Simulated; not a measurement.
# NdAg2In, PBE: a self-consistent calculation at fixed positions

Program: an electronic-structure code (development build), plane waves with its own PAW datasets. The cell is strained, with displaced atoms. It was generated, and needn't be a real material.

## Input

Lengths are in Å, energies in eV and positions fractional. Keys for the starting density, mixing and convergence are left out.

```yaml
crystal:
  lattice:
    - [0.010865, 3.582858, 3.521617]
    - [3.551416, 0.042759, 3.489723]
    - [3.597939, 3.597487, -0.003764]
  atoms:
    - { symbol: Nd, position: [0.508188, 0.450472, 0.510099] }
    - { symbol: Ag, position: [0.264428, 0.262207, 0.219747] }
    - { symbol: Ag, position: [0.707803, 0.708666, 0.799772] }
    - { symbol: In, position: [0.002687, 0.998392, 0.974304] }
kpoints:
  mp_grid: { grid: [5, 5, 5], shift: [0.0, 0.5, 0.5] }
magnetization:
  spin_polarized: false
scf:
  occupations: { method: fermi_dirac }
  lower_state_search: "off"
hamiltonian:
  pseudopotentials: { kind: paw }
  xc: pbe
basis:
  ecutwfc: 420
```

## Result

- Free energy: -28109.4443 eV per cell, -7027.3611 eV per atom (its zero depends on the PAW datasets)
- Energy extrapolated to zero smearing: -28109.1218 eV per cell
- Valence electrons: 65
- k-points at the start of the run: 63
- Spin: not polarised

Electrons near each atom are the smooth valence density's integral over a sphere (radii in Å: Nd 1.40, Ag 1.40, In 1.40). The spheres may overlap, only waves up to 11 Å⁻¹ are summed, and the values aren't ionic charges.

| Atom | Electrons |
|---|---|
| Nd 1 | 11.56 |
| Ag 2 | 18.11 |
| Ag 3 | 18.13 |
| In 4 | 11.46 |

Long-wave Fourier components of the smooth valence density, as its integral over the cell times exp(-iG·r), in electrons:

| h k l | d, Å | Re | Im |
|---|---|---|---|
| 0 0 1 | 4.122 | 7.92 | 1.64 |
| 1 1 1 | 4.116 | 3.41 | 0.04 |
| 1 0 0 | 4.100 | -4.79 | -0.16 |
| 0 1 0 | 4.051 | -4.03 | -3.09 |
| 0 1 1 | 3.569 | -11.9 | 2.59 |
| 1 0 1 | 3.568 | -11.7 | -0.40 |
| 1 1 0 | 3.507 | -9.80 | -2.73 |
| 1 1 2 | 2.544 | 32.8 | 3.88 |
| 1 0 -1 | 2.514 | 30.8 | 1.87 |
| 2 1 1 | 2.511 | 31.7 | 5.84 |
| 1 -1 0 | 2.503 | 32.6 | -2.04 |
| 0 1 -1 | 2.491 | 30.2 | 3.86 |
| 1 2 1 | 2.489 | 30.8 | 7.73 |
| 0 1 2 | 2.163 | -4.83 | 1.21 |

This state isn't known to be the ground state.
